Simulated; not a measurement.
# Mo2Rb4O8, r2SCAN: a self-consistent calculation at fixed positions

Program: an electronic-structure code (development build), plane waves with its own PAW datasets. The cell is a slab in vacuum. It was generated, and needn't be a real material.

## Input

Lengths are in Å, energies in eV and positions fractional. Keys for the starting density, mixing and convergence are left out.

```yaml
crystal:
  lattice:
    - [6.245875, 0.0, 0.0]
    - [-2.933628, 6.562108, 0.0]
    - [0.0, 0.0, 23.13878073]
  atoms:
    - { symbol: Mo, position: [0.338071, 0.826362, 0.54498825] }
    - { symbol: Mo, position: [0.848745, 0.830752, 0.37526913] }
    - { symbol: Rb, position: [0.680564, 0.503271, 0.52849785] }
    - { symbol: Rb, position: [0.514503, 0.162179, 0.36734866] }
    - { symbol: O, position: [0.474225, 0.089034, 0.49346045] }
    - { symbol: O, position: [0.693651, 0.586032, 0.41314032] }
    - { symbol: O, position: [0.184329, 0.557249, 0.49483129] }
    - { symbol: O, position: [0.964405, 0.089852, 0.41192882] }
    - { symbol: Rb, position: [0.022576, 0.128487, 0.51943176] }
    - { symbol: Rb, position: [0.158578, 0.494429, 0.38554068] }
    - { symbol: O, position: [0.569666, 0.832754, 0.594325] }
    - { symbol: O, position: [0.332504, 0.346566, 0.63265134] }
    - { symbol: O, position: [0.870019, 0.330872, 0.62411436] }
    - { symbol: O, position: [0.070587, 0.82444, 0.57644561] }
kpoints:
  mp_grid: { grid: [3, 3, 1], shift: [0.0, 0.0, 0.0] }
magnetization:
  spin_polarized: false
scf:
  occupations: { method: fermi_dirac }
  lower_state_search: "off"
hamiltonian:
  pseudopotentials: { kind: paw }
  xc: r2scan
efield:
  axis: 3
  dipole_correction: true
  amplitude: 0.025
basis:
  ecutwfc: 500
```

## Result

- Free energy: -27582.8416 eV per cell, -1970.2030 eV per atom (its zero depends on the PAW datasets)
- Energy extrapolated to zero smearing: -27582.5217 eV per cell
- Valence electrons: 112
- k-points at the start of the run: 5
- Spin: not polarised

Electrons near each atom are the smooth valence density's integral over a sphere (radii in Å: Mo 1.40, Rb 1.40, O 0.95). The spheres may overlap, only waves up to 11 Å⁻¹ are summed, and the values aren't ionic charges.

| Atom | Electrons |
|---|---|
| Mo 1 | 13.00 |
| Mo 2 | 12.78 |
| Rb 3 | 7.48 |
| Rb 4 | 7.45 |
| O 5 | 5.51 |
| O 6 | 5.62 |
| O 7 | 5.52 |
| O 8 | 5.61 |
| Rb 9 | 7.51 |
| Rb 10 | 7.49 |
| O 11 | 5.56 |
| O 12 | 5.09 |
| O 13 | 5.10 |
| O 14 | 5.62 |

Long-wave Fourier components of the smooth valence density, as its integral over the cell times exp(-iG·r), in electrons:

| h k l | d, Å | Re | Im |
|---|---|---|---|
| 0 0 1 | 23.139 | -93.8 | -7.32 |
| 0 0 2 | 11.569 | 49.9 | 7.15 |
| 0 0 3 | 7.713 | -4.52 | 1.93 |
| 0 1 0 | 6.562 | 4.50 | 8.85 |
| 0 1 1 | 6.313 | -2.07 | -11.8 |
| 0 1 -1 | 6.313 | -6.31 | -5.94 |
| 0 0 4 | 5.785 | -21.0 | -14.8 |
| 0 1 2 | 5.708 | 3.10 | 10.2 |
| 0 1 -2 | 5.708 | 3.69 | 6.08 |
| 1 0 0 | 5.702 | 2.89 | -0.57 |
| 1 -1 0 | 5.576 | 0.87 | 0.72 |
| 1 0 1 | 5.536 | 6.46 | -2.47 |
| 1 0 -1 | 5.536 | -10.5 | 7.34 |
| 1 -1 1 | 5.421 | -0.98 | -8.81 |

This state isn't known to be the ground state.
